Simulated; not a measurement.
# Os2LuSi2, PBE: a self-consistent calculation at fixed positions

Program: an electronic-structure code (development build), plane waves with its own PAW datasets. The cell is strained, with displaced atoms. It was generated, and needn't be a real material.

## Input

Lengths are in Å, energies in eV and positions fractional. Keys for the starting density, mixing and convergence are left out.

```yaml
crystal:
  lattice:
    - [-0.033955, 4.186841, -0.019874]
    - [3.95984, -0.033955, 0.017248]
    - [1.942902, 2.099534, -4.633134]
  atoms:
    - { symbol: Os, position: [0.741079, 0.24166, 0.488612] }
    - { symbol: Os, position: [0.269662, 0.760227, 0.500694] }
    - { symbol: Lu, position: [0.02448, 0.995302, 0.988732] }
    - { symbol: Si, position: [0.382918, 0.377793, 0.233806] }
    - { symbol: Si, position: [0.623872, 0.619667, 0.762176] }
kpoints:
  mp_grid: { grid: [5, 5, 4], shift: [0.0, 0.0, 0.0] }
magnetization:
  spin_polarized: false
scf:
  occupations: { method: fermi_dirac, width: 0.0241 }
hamiltonian:
  pseudopotentials: { kind: paw }
  xc: pbe
basis:
  ecutwfc: 420
```

## Result

- Free energy: -38775.7710 eV per cell, -7755.1542 eV per atom (its zero depends on the PAW datasets)
- Energy extrapolated to zero smearing: -38775.7676 eV per cell
- Valence electrons: 65
- k-points at the start of the run: 51
- Spin: not polarised

Electrons near each atom are the smooth valence density's integral over a sphere (radii in Å: Os 1.40, Lu 1.40, Si 1.40). The spheres may overlap, only waves up to 11 Å⁻¹ are summed, and the values aren't ionic charges.

| Atom | Electrons |
|---|---|
| Os 1 | 15.28 |
| Os 2 | 15.29 |
| Lu 3 | 22.96 |
| Si 4 | 4.44 |
| Si 5 | 4.39 |

Long-wave Fourier components of the smooth valence density, as its integral over the cell times exp(-iG·r), in electrons:

| h k l | d, Å | Re | Im |
|---|---|---|---|
| 0 0 1 | 4.631 | -3.77 | 0.64 |
| 1 0 1 | 3.829 | 19.4 | -1.60 |
| 1 0 0 | 3.801 | 14.4 | -2.86 |
| 0 1 0 | 3.652 | 17.8 | 0.54 |
| 0 1 1 | 3.630 | 14.2 | 1.80 |
| 1 -1 0 | 2.901 | 0.97 | -2.66 |
| 1 1 1 | 2.853 | 1.57 | -0.79 |
| 1 0 2 | 2.496 | 13.5 | -0.26 |
| 1 0 -1 | 2.474 | 16.2 | -3.43 |
| 1 -1 1 | 2.473 | 29.4 | -1.62 |
| 0 1 -1 | 2.445 | 15.3 | -0.61 |
| 1 -1 -1 | 2.444 | 28.7 | -4.63 |
| 1 1 2 | 2.429 | 28.6 | 0.63 |
| 1 1 0 | 2.429 | 28.7 | -2.39 |

This state isn't known to be the ground state.
